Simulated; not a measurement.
# Ca2Al2F10, a composed functional: a self-consistent calculation at fixed positions

Program: an electronic-structure code (development build), plane waves with its own PAW datasets. The cell is strained, with displaced atoms. It was generated, and needn't be a real material.

## Input

Lengths are in Å, energies in eV and positions fractional. Keys for the starting density, mixing and convergence are left out.

```yaml
crystal:
  lattice:
    - [4.505944, 3.164087, 0.116917]
    - [4.599837, -3.293578, 0.122057]
    - [3.068423, -0.040815, -6.585714]
  atoms:
    - { symbol: Ca, position: [0.565664, 0.463946, 0.734237] }
    - { symbol: Ca, position: [0.466973, 0.531999, 0.24066] }
    - { symbol: Al, position: [0.01387, 0.968158, 0.004955] }
    - { symbol: Al, position: [0.968609, 0.967677, 0.507105] }
    - { symbol: F, position: [0.941342, 0.008974, 0.773645] }
    - { symbol: F, position: [0.040802, 0.956195, 0.232511] }
    - { symbol: F, position: [0.697869, 0.304462, 0.032238] }
    - { symbol: F, position: [0.657253, 0.287669, 0.467629] }
    - { symbol: F, position: [0.286316, 0.683606, 0.961707] }
    - { symbol: F, position: [0.325727, 0.680859, 0.527447] }
    - { symbol: F, position: [0.751158, 0.815526, 0.097146] }
    - { symbol: F, position: [0.163332, 0.228571, 0.394252] }
    - { symbol: F, position: [0.246453, 0.191394, 0.896993] }
    - { symbol: F, position: [0.785146, 0.792106, 0.629522] }
kpoints:
  mp_grid: { grid: [4, 4, 3], shift: [0.0, 0.0, 0.0] }
magnetization:
  spin_polarized: false
scf:
  occupations: { method: gaussian, width: 0.101 }
  lower_state_search: "off"
hamiltonian:
  pseudopotentials: { kind: paw }
  xc: { exchange: r2scan, correlation: pbe }
basis:
  ecutwfc: 500
```

## Result

- Free energy: -12845.9912 eV per cell, -917.5708 eV per atom (its zero depends on the PAW datasets)
- Energy extrapolated to zero smearing: -12845.9912 eV per cell
- Valence electrons: 96
- k-points at the start of the run: 26
- Spin: not polarised

Electrons near each atom are the smooth valence density's integral over a sphere (radii in Å: Ca 1.40, Al 1.40, F 0.96). The spheres may overlap, only waves up to 11 Å⁻¹ are summed, and the values aren't ionic charges.

| Atom | Electrons |
|---|---|
| Ca 1 | 8.50 |
| Ca 2 | 8.58 |
| Al 3 | 4.54 |
| Al 4 | 4.32 |
| F 5 | 6.85 |
| F 6 | 6.87 |
| F 7 | 6.80 |
| F 8 | 6.81 |
| F 9 | 6.83 |
| F 10 | 6.79 |
| F 11 | 6.82 |
| F 12 | 6.76 |
| F 13 | 6.77 |
| F 14 | 6.91 |

Long-wave Fourier components of the smooth valence density, as its integral over the cell times exp(-iG·r), in electrons:

| h k l | d, Å | Re | Im |
|---|---|---|---|
| 0 0 1 | 6.664 | 2.42 | 0.95 |
| 0 1 0 | 5.175 | -1.01 | 0.70 |
| 1 0 0 | 5.043 | -4.62 | 2.49 |
| 0 1 1 | 4.684 | 2.40 | 1.97 |
| 1 0 1 | 4.588 | -2.45 | -0.45 |
| 1 1 1 | 4.418 | -2.17 | -0.90 |
| 1 1 0 | 4.176 | 30.2 | 3.36 |
| 0 1 -1 | 3.672 | 4.59 | 0.72 |
| 1 0 -1 | 3.623 | 4.60 | 0.48 |
| 0 0 2 | 3.332 | 4.01 | -0.87 |
| 1 1 2 | 3.330 | 3.72 | 0.67 |
| 1 -1 0 | 3.228 | 26.5 | 1.21 |
| 0 1 2 | 3.181 | 16.4 | -1.54 |
| 1 0 2 | 3.151 | 15.5 | 0.43 |

This state isn't known to be the ground state.
